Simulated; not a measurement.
# PbTmO6Ba2, a composed functional: a self-consistent calculation at fixed positions

Program: an electronic-structure code (development build), plane waves with its own PAW datasets. The cell is a known structure type with other elements put in, then strained and with its atoms displaced. It was generated, and needn't be a real material.

## Input

Lengths are in Å, energies in eV and positions fractional. Keys for the starting density, mixing and convergence are left out.

```yaml
crystal:
  lattice:
    - [-0.029043, 4.082855, 4.263042]
    - [4.343278, -0.22691, 4.460908]
    - [4.274404, 4.211847, -0.158035]
  atoms:
    - { symbol: Pb, position: [0.00382, 0.009227, 0.996484] }
    - { symbol: Tm, position: [0.489643, 0.511678, 0.499015] }
    - { symbol: O, position: [0.755181, 0.236765, 0.251582] }
    - { symbol: O, position: [0.23816, 0.741605, 0.256346] }
    - { symbol: O, position: [0.259357, 0.719686, 0.764246] }
    - { symbol: O, position: [0.733166, 0.248372, 0.745672] }
    - { symbol: O, position: [0.253029, 0.247775, 0.75195] }
    - { symbol: O, position: [0.747383, 0.770038, 0.251529] }
    - { symbol: Ba, position: [0.247818, 0.2478, 0.237467] }
    - { symbol: Ba, position: [0.732914, 0.746982, 0.741498] }
kpoints:
  mp_grid: { grid: [4, 4, 4], shift: [0.5, 0.5, 0.5] }
magnetization:
  spin_polarized: false
scf:
  occupations: { method: fermi_dirac }
  lower_state_search: standard
hamiltonian:
  pseudopotentials: { kind: paw }
  xc: { exchange: r2scan, correlation: pbesol }
basis:
  ecutwfc: 500
```

## Result

- Free energy: -40245.9007 eV per cell, -4024.5901 eV per atom (its zero depends on the PAW datasets)
- Energy extrapolated to zero smearing: -40245.7909 eV per cell
- Valence electrons: 93
- k-points at the start of the run: 32
- Spin: not polarised

Electrons near each atom are the smooth valence density's integral over a sphere (radii in Å: Pb 1.40, Tm 1.40, O 0.95, Ba 1.40). The spheres may overlap, only waves up to 11 Å⁻¹ are summed, and the values aren't ionic charges.

| Atom | Electrons |
|---|---|
| Pb 1 | 12.16 |
| Tm 2 | 21.19 |
| O 3 | 5.68 |
| O 4 | 5.70 |
| O 5 | 5.69 |
| O 6 | 5.67 |
| O 7 | 5.66 |
| O 8 | 5.64 |
| Ba 9 | 7.32 |
| Ba 10 | 7.31 |

Long-wave Fourier components of the smooth valence density, as its integral over the cell times exp(-iG·r), in electrons:

| h k l | d, Å | Re | Im |
|---|---|---|---|
| 0 1 0 | 5.199 | -8.82 | 0.66 |
| 0 0 1 | 5.089 | -8.51 | 0.10 |
| 1 0 0 | 4.895 | -9.81 | -1.52 |
| 1 1 1 | 4.848 | -8.05 | -0.58 |
| 1 1 0 | 4.430 | 27.8 | 1.08 |
| 0 1 1 | 4.322 | 27.7 | -3.91 |
| 1 0 1 | 4.250 | 27.8 | -2.16 |
| 0 1 -1 | 3.200 | 21.9 | -0.50 |
| 1 2 1 | 3.106 | 21.4 | -0.12 |
| 1 0 -1 | 3.082 | 21.2 | 1.28 |
| 1 -1 0 | 3.065 | 21.1 | 4.42 |
| 1 1 2 | 2.997 | 20.5 | -0.42 |
| 2 1 1 | 2.949 | 20.3 | 0.42 |
| 1 2 0 | 2.730 | -9.79 | 0.22 |

This state isn't known to be the ground state.
